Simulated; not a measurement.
# Ti4P4, r2SCAN: a self-consistent calculation at fixed positions

Program: an electronic-structure code (development build), plane waves with its own PAW datasets. The cell is a known structure type with other elements put in, at an estimated volume. It was generated, and needn't be a real material.

## Input

Lengths are in Å, energies in eV and positions fractional. Keys for the starting density, mixing and convergence are left out.

```yaml
crystal:
  lattice:
    - [5.79041902, 0.0, 0.0]
    - [0.0, 5.24953779, 0.0]
    - [0.0, 0.0, 3.39317109]
  atoms:
    - { symbol: Ti, position: [0.2, 0.005, 0.25] }
    - { symbol: Ti, position: [0.8, 0.995, 0.75] }
    - { symbol: Ti, position: [0.7, 0.495, 0.75] }
    - { symbol: Ti, position: [0.3, 0.505, 0.25] }
    - { symbol: P, position: [0.57, 0.19, 0.25] }
    - { symbol: P, position: [0.43, 0.81, 0.75] }
    - { symbol: P, position: [0.07, 0.31, 0.75] }
    - { symbol: P, position: [0.93, 0.69, 0.25] }
kpoints:
  mp_grid: { grid: [3, 4, 5], shift: [0.5, 0.0, 0.0] }
magnetization:
  spin_polarized: false
scf:
  occupations: { method: gaussian, width: 0.0885 }
  lower_state_search: "off"
hamiltonian:
  pseudopotentials: { kind: paw }
  xc: r2scan
basis:
  ecutwfc: 500
```

## Result

- Free energy: -13059.8699 eV per cell, -1632.4837 eV per atom (its zero depends on the PAW datasets)
- Energy extrapolated to zero smearing: -13059.8570 eV per cell
- Valence electrons: 68
- k-points at the start of the run: 18
- Spin: not polarised

Electrons near each atom are the smooth valence density's integral over a sphere (radii in Å: Ti 1.40, P 1.39). The spheres may overlap, only waves up to 11 Å⁻¹ are summed, and the values aren't ionic charges.

| Atom | Electrons |
|---|---|
| Ti 1 | 11.72 |
| Ti 2 | 11.72 |
| Ti 3 | 11.72 |
| Ti 4 | 11.72 |
| P 5 | 5.28 |
| P 6 | 5.28 |
| P 7 | 5.28 |
| P 8 | 5.28 |

Long-wave Fourier components of the smooth valence density, as the integral over the cell of the density times exp(-iG·r), in electrons:

| h k l | d, Å | Re | Im |
|---|---|---|---|
| 1 1 0 | 3.889 | 7.20 | 0.00 |
| 1 -1 0 | 3.889 | 7.20 | 0.00 |
| 1 0 1 | 2.928 | -24.6 | 0.00 |
| 1 0 -1 | 2.928 | 24.6 | 0.00 |
| 2 0 0 | 2.895 | -18.9 | 0.00 |
| 0 2 0 | 2.625 | 21.8 | 0.00 |
| 1 1 1 | 2.557 | 3.92 | 0.00 |
| 1 1 -1 | 2.557 | -3.92 | 0.00 |
| 1 -1 1 | 2.557 | -3.92 | 0.00 |
| 1 -1 -1 | 2.557 | 3.92 | 0.00 |
| 2 1 0 | 2.535 | -3.83 | 0.00 |
| 2 -1 0 | 2.535 | 3.83 | 0.00 |
| 1 2 0 | 2.391 | -0.25 | 0.00 |
| 1 -2 0 | 2.391 | 0.25 | 0.00 |

This state isn't known to be the ground state.
